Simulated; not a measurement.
# Hg2CaP2, r2SCAN: a self-consistent calculation at fixed positions

Program: an electronic-structure code (development build), plane waves with its own PAW datasets. The cell is a known structure type with other elements put in, then strained and with its atoms displaced. It was generated, and needn't be a real material.

## Input

Lengths are in Å, energies in eV and positions fractional. Keys for the starting density, mixing and convergence are left out.

```yaml
crystal:
  lattice:
    - [2.092488, 3.672428, 0.016483]
    - [-2.135395, 3.6972, 0.004867]
    - [0.019095, 0.020263, 7.009389]
  atoms:
    - { symbol: Hg, position: [0.265599, 0.425867, 0.646926] }
    - { symbol: Hg, position: [0.583524, 0.691158, 0.354069] }
    - { symbol: Ca, position: [0.947327, 0.988028, 0.013054] }
    - { symbol: P, position: [0.371697, 0.28113, 0.247284] }
    - { symbol: P, position: [0.59423, 0.722316, 0.741635] }
kpoints:
  mp_grid: { grid: [5, 5, 3], shift: [0.0, 0.5, 0.5] }
magnetization:
  spin_polarized: false
scf:
  occupations: { method: fermi_dirac, width: 0.0379 }
  lower_state_search: "off"
hamiltonian:
  pseudopotentials: { kind: paw }
  xc: r2scan
basis:
  ecutwfc: 500
```

## Result

- Free energy: -30997.0901 eV per cell, -6199.4180 eV per atom (its zero depends on the PAW datasets)
- Energy extrapolated to zero smearing: -30997.0901 eV per cell
- Valence electrons: 60
- k-points at the start of the run: 38
- Spin: not polarised

Electrons near each atom are the smooth valence density's integral over a sphere (radii in Å: Hg 1.40, Ca 1.40, P 1.39). The spheres may overlap, only waves up to 11 Å⁻¹ are summed, and the values aren't ionic charges.

| Atom | Electrons |
|---|---|
| Hg 1 | 18.75 |
| Hg 2 | 18.80 |
| Ca 3 | 8.44 |
| P 4 | 4.77 |
| P 5 | 4.65 |

Long-wave Fourier components of the smooth valence density, as its integral over the cell times exp(-iG·r), in electrons:

| h k l | d, Å | Re | Im |
|---|---|---|---|
| 0 0 1 | 7.009 | -13.5 | -0.65 |
| 0 1 0 | 3.686 | -12.6 | 7.43 |
| 1 1 0 | 3.685 | -4.05 | 1.58 |
| 1 0 0 | 3.649 | -11.7 | -5.41 |
| 0 0 2 | 3.505 | -6.08 | -1.35 |
| 1 1 1 | 3.269 | -6.88 | 0.72 |
| 0 1 -1 | 3.265 | 5.58 | 2.47 |
| 0 1 1 | 3.260 | 26.4 | -9.78 |
| 1 1 -1 | 3.254 | 26.0 | 5.27 |
| 1 0 1 | 3.247 | 26.7 | 13.1 |
| 1 0 -1 | 3.226 | 0.00 | -1.57 |
| 1 1 2 | 2.547 | 27.1 | 3.44 |
| 0 1 -2 | 2.542 | 22.9 | -5.61 |
| 0 1 2 | 2.537 | -5.39 | 3.77 |

This state isn't known to be the ground state.
